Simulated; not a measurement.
# Tl2Nd4, PBE: a self-consistent calculation at fixed positions

Program: an electronic-structure code (development build), plane waves with its own PAW datasets. The cell is a known structure type with other elements put in, then strained and with its atoms displaced. It was generated, and needn't be a real material.

## Input

Lengths are in Å, energies in eV and positions fractional. Keys for the starting density, mixing and convergence are left out.

```yaml
crystal:
  lattice:
    - [2.74575, 4.681897, 0.032811]
    - [-2.804509, 4.715821, 0.003353]
    - [0.036748, 0.026046, 6.897193]
  atoms:
    - { symbol: Tl, position: [0.300989, 0.328015, 0.245515] }
    - { symbol: Tl, position: [0.625479, 0.683634, 0.747757] }
    - { symbol: Nd, position: [0.342743, 0.325736, 0.744147] }
    - { symbol: Nd, position: [0.639685, 0.691733, 0.229983] }
    - { symbol: Nd, position: [0.980697, 0.986425, 0.003052] }
    - { symbol: Nd, position: [0.998279, 0.000256, 0.52874] }
kpoints:
  mp_grid: { grid: [4, 4, 3], shift: [0.5, 0.5, 0.5] }
magnetization:
  spin_polarized: false
scf:
  occupations: { method: fermi_dirac }
  lower_state_search: "off"
hamiltonian:
  pseudopotentials: { kind: paw }
  xc: pbe
basis:
  ecutwfc: 420
```

## Result

- Free energy: -52207.3815 eV per cell, -8701.2303 eV per atom (its zero depends on the PAW datasets)
- Energy extrapolated to zero smearing: -52206.2439 eV per cell
- Valence electrons: 82
- k-points at the start of the run: 24
- Spin: not polarised

Electrons near each atom are the smooth valence density's integral over a sphere (radii in Å: Tl 1.40, Nd 1.40). The spheres may overlap, only waves up to 11 Å⁻¹ are summed, and the values aren't ionic charges.

| Atom | Electrons |
|---|---|
| Tl 1 | 11.42 |
| Tl 2 | 11.45 |
| Nd 3 | 11.59 |
| Nd 4 | 11.57 |
| Nd 5 | 11.58 |
| Nd 6 | 11.57 |

Long-wave Fourier components of the smooth valence density, as its integral over the cell times exp(-iG·r), in electrons:

| h k l | d, Å | Re | Im |
|---|---|---|---|
| 0 0 1 | 6.897 | 1.41 | 2.01 |
| 0 1 0 | 4.805 | 3.11 | 1.62 |
| 1 0 0 | 4.753 | -2.17 | -1.73 |
| 1 1 0 | 4.699 | -0.52 | 0.10 |
| 0 1 -1 | 3.952 | -0.03 | 0.63 |
| 1 0 1 | 3.938 | -1.32 | 0.41 |
| 0 1 1 | 3.933 | -0.38 | 2.82 |
| 1 1 1 | 3.897 | -0.85 | 5.04 |
| 1 0 -1 | 3.890 | 0.48 | 3.05 |
| 1 1 -1 | 3.869 | -0.26 | -3.46 |
| 0 0 2 | 3.448 | -16.3 | -6.11 |
| 1 0 2 | 2.809 | 25.5 | 1.93 |
| 0 1 -2 | 2.809 | 21.0 | 1.55 |
| 0 1 2 | 2.795 | 22.6 | -1.16 |

This state isn't known to be the ground state.
